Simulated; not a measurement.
# BePt3, a composed functional: a self-consistent calculation at fixed positions

Program: an electronic-structure code (development build), plane waves with its own PAW datasets. The cell is a known structure type with other elements put in, at an estimated volume. It was generated, and needn't be a real material.

## Input

Lengths are in Å, energies in eV and positions fractional. Keys for the starting density, mixing and convergence are left out.

```yaml
crystal:
  lattice:
    - [3.749931, 0.0, 0.0]
    - [0.0, 3.749931, 0.0]
    - [0.0, 0.0, 3.749931]
  atoms:
    - { symbol: Be, position: [0.0, 0.0, 0.0] }
    - { symbol: Pt, position: [0.0, 0.5, 0.5] }
    - { symbol: Pt, position: [0.5, 0.0, 0.5] }
    - { symbol: Pt, position: [0.5, 0.5, 0.0] }
kpoints:
  mp_grid: { grid: [5, 5, 5], shift: [0.0, 0.0, 0.0] }
magnetization:
  spin_polarized: false
scf:
  occupations: { method: fermi_dirac }
  lower_state_search: "off"
hamiltonian:
  pseudopotentials: { kind: paw }
  xc:
    exchange: { pbe: { weight: 1.0, kappa: 0.975, mu: 0.1526 } }
    correlation: pbe
basis:
  ecutwfc: 420
```

## Result

- Free energy: -37348.2985 eV per cell, -9337.0746 eV per atom (its zero depends on the PAW datasets)
- Energy extrapolated to zero smearing: -37348.2443 eV per cell
- Valence electrons: 56
- k-points at the start of the run: 10
- Spin: not polarised

Electrons near each atom are the smooth valence density's integral over a sphere (radii in Å: Be 1.31, Pt 1.40). The spheres may overlap, only waves up to 11 Å⁻¹ are summed, and the values aren't ionic charges.

| Atom | Electrons |
|---|---|
| Be 1 | 1.88 |
| Pt 2 | 17.30 |
| Pt 3 | 17.30 |
| Pt 4 | 17.30 |

Long-wave Fourier components of the smooth valence density, as its integral over the cell times exp(-iG·r), in electrons:

| h k l | d, Å | Re | Im |
|---|---|---|---|
| 0 0 1 | 3.750 | -12.0 | 0.00 |
| 0 1 0 | 3.750 | -12.0 | 0.00 |
| 1 0 0 | 3.750 | -12.0 | 0.00 |
| 0 1 1 | 2.652 | -9.21 | 0.00 |
| 0 1 -1 | 2.652 | -9.21 | 0.00 |
| 1 0 1 | 2.652 | -9.21 | 0.00 |
| 1 0 -1 | 2.652 | -9.21 | 0.00 |
| 1 1 0 | 2.652 | -9.21 | 0.00 |
| 1 -1 0 | 2.652 | -9.21 | 0.00 |
| 1 1 1 | 2.165 | 21.7 | 0.00 |
| 1 1 -1 | 2.165 | 21.7 | 0.00 |
| 1 -1 1 | 2.165 | 21.7 | 0.00 |
| 1 -1 -1 | 2.165 | 21.7 | 0.00 |
| 0 0 2 | 1.875 | 16.9 | 0.00 |

This state isn't known to be the ground state.
